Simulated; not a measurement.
# Eu2Pt2Ge6, PBE: a self-consistent calculation at fixed positions

Program: an electronic-structure code (development build), plane waves with its own PAW datasets. The cell matches entry 8102937 of the Crystallography Open Database, at 1.048 times its volume per atom.

## Input

Lengths are in Å, energies in eV and positions fractional. Keys for the starting density, mixing and convergence are left out.

```yaml
crystal:
  lattice:
    - [0.0, 4.53315281, 0.0]
    - [2.26657641, -2.26657641, 5.10999151]
    - [-4.53315281, 0.0, 10.21998301]
  atoms:
    - { symbol: Eu, position: [0.0, 0.0, 0.0], spin: 7.0 }
    - { symbol: Eu, position: [0.5, 0.0, 0.5], spin: -7.0 }
    - { symbol: Pt, position: [0.323755, 0.64751, 0.323755] }
    - { symbol: Pt, position: [0.823755, 0.64751, 0.823755] }
    - { symbol: Ge, position: [0.20225, 0.4045, 0.20225] }
    - { symbol: Ge, position: [0.70225, 0.4045, 0.70225] }
    - { symbol: Ge, position: [0.12844, 0.25688, 0.62844] }
    - { symbol: Ge, position: [0.62844, 0.25688, 0.12844] }
    - { symbol: Ge, position: [0.37844, 0.75688, 0.87844] }
    - { symbol: Ge, position: [0.87844, 0.75688, 0.37844] }
kpoints:
  mp_grid: { grid: [5, 4, 2], shift: [0.5, 0.5, 0.0] }
magnetization:
  spin_polarized: true
scf:
  occupations: { method: fermi_dirac }
hamiltonian:
  pseudopotentials: { kind: paw }
  xc: pbe
basis:
  ecutwfc: 420
```

## Result

- Free energy: -68355.5900 eV per cell, -6835.5590 eV per atom (its zero depends on the PAW datasets)
- Energy extrapolated to zero smearing: -68355.4896 eV per cell
- Valence electrons: 154
- k-points at the start of the run: 20
- Spin: collinear
- Total spin moment of the cell: about 0.0 μB

Electrons near each atom are the smooth valence density's integral over a sphere (radii in Å: Eu 1.40, Pt 1.40, Ge 1.40). The spheres may overlap, only waves up to 11 Å⁻¹ are summed, and the values aren't ionic charges. The spin moments are the program's own, from other spheres that don't overlap.

| Atom | Electrons | Spin moment, μB |
|---|---|---|
| Eu 1 | 14.66 | 6.76 |
| Eu 2 | 14.66 | -6.76 |
| Pt 3 | 17.15 | 0.00 |
| Pt 4 | 17.15 | 0.00 |
| Ge 5 | 13.04 | 0.00 |
| Ge 6 | 13.04 | 0.00 |
| Ge 7 | 13.01 | 0.00 |
| Ge 8 | 13.01 | 0.00 |
| Ge 9 | 13.01 | 0.00 |
| Ge 10 | 13.01 | 0.00 |

Long-wave Fourier components of the smooth valence density, as its integral over the cell times exp(-iG·r), in electrons:

| h k l | d, Å | Re | Im |
|---|---|---|---|
| 0 1 2 | 5.110 | -20.6 | -2.15 |
| 0 1 0 | 4.144 | -10.7 | 9.19 |
| 0 0 2 | 4.144 | -10.7 | 9.19 |
| 1 0 1 | 4.144 | -10.7 | 9.20 |
| 1 -1 -1 | 4.144 | -10.7 | -9.20 |
| 1 0 -1 | 3.205 | 23.4 | 0.00 |
| 1 -1 1 | 3.205 | 23.4 | 0.00 |
| 0 2 2 | 2.723 | 40.3 | -10.8 |
| 1 1 3 | 2.723 | 40.3 | -10.8 |
| 1 -2 -3 | 2.723 | 40.3 | 10.8 |
| 0 1 4 | 2.723 | 40.3 | -10.8 |
| 1 1 1 | 2.715 | 54.9 | -4.98 |
| 1 -2 -1 | 2.715 | 54.9 | 4.98 |
| 1 0 3 | 2.715 | 54.9 | -4.98 |

This state isn't known to be the ground state.
